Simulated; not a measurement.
# Ti, PBE: a self-consistent calculation at fixed positions

Program: an electronic-structure code (development build), plane waves with its own PAW datasets. The system is an isolated atom, molecule or cluster in a periodic box.

## Input

Lengths are in Å, energies in eV and positions fractional. Keys for the starting density, mixing and convergence are left out.

```yaml
crystal:
  lattice:
    - [6.99562, 0.0, 0.0]
    - [0.0, 8.809139, 0.0]
    - [0.0, 0.0, 6.434131]
  atoms:
    - { symbol: Ti, position: [0.408214, 0.728355, 0.4274] }
kpoints:
  mp_grid: { grid: [1, 1, 1], shift: [0.0, 0.0, 0.0] }
magnetization:
  spin_polarized: false
scf:
  occupations: { method: fermi_dirac }
  lower_state_search: "off"
hamiltonian:
  pseudopotentials: { kind: paw }
  xc: pbe
basis:
  ecutwfc: 420
```

## Result

- Free energy: -2493.8394 eV per cell, -2493.8394 eV per atom (its zero depends on the PAW datasets)
- Energy extrapolated to zero smearing: -2493.5680 eV per cell
- Valence electrons: 12
- k-points at the start of the run: 1
- Spin: not polarised

Electrons near each atom are the smooth valence density's integral over a sphere (radii in Å: Ti 1.40). The spheres may overlap, only waves up to 11 Å⁻¹ are summed, and the values aren't ionic charges.

| Atom | Electrons |
|---|---|
| Ti 1 | 10.26 |

Long-wave Fourier components of the smooth valence density, as its integral over the cell times exp(-iG·r), in electrons:

| h k l | d, Å | Re | Im |
|---|---|---|---|
| 0 1 0 | 8.809 | -1.49 | 10.9 |
| 1 0 0 | 6.996 | -8.78 | -5.72 |
| 0 0 1 | 6.434 | -9.17 | -4.50 |
| 1 1 0 | 5.478 | 6.41 | -7.42 |
| 1 -1 0 | 5.478 | -4.18 | 8.87 |
| 0 1 1 | 5.196 | 5.35 | -7.95 |
| 0 1 -1 | 5.196 | -3.02 | -9.10 |
| 1 0 1 | 4.736 | 4.73 | 7.93 |
| 1 0 -1 | 4.736 | 9.16 | 1.11 |
| 0 2 0 | 4.405 | -8.74 | -2.44 |
| 1 1 1 | 4.171 | -8.05 | 3.42 |
| 1 1 -1 | 4.171 | -2.22 | 8.46 |
| 1 -1 1 | 4.171 | 6.83 | -5.46 |
| 1 -1 -1 | 4.171 | -0.14 | -8.75 |

This state isn't known to be the ground state.
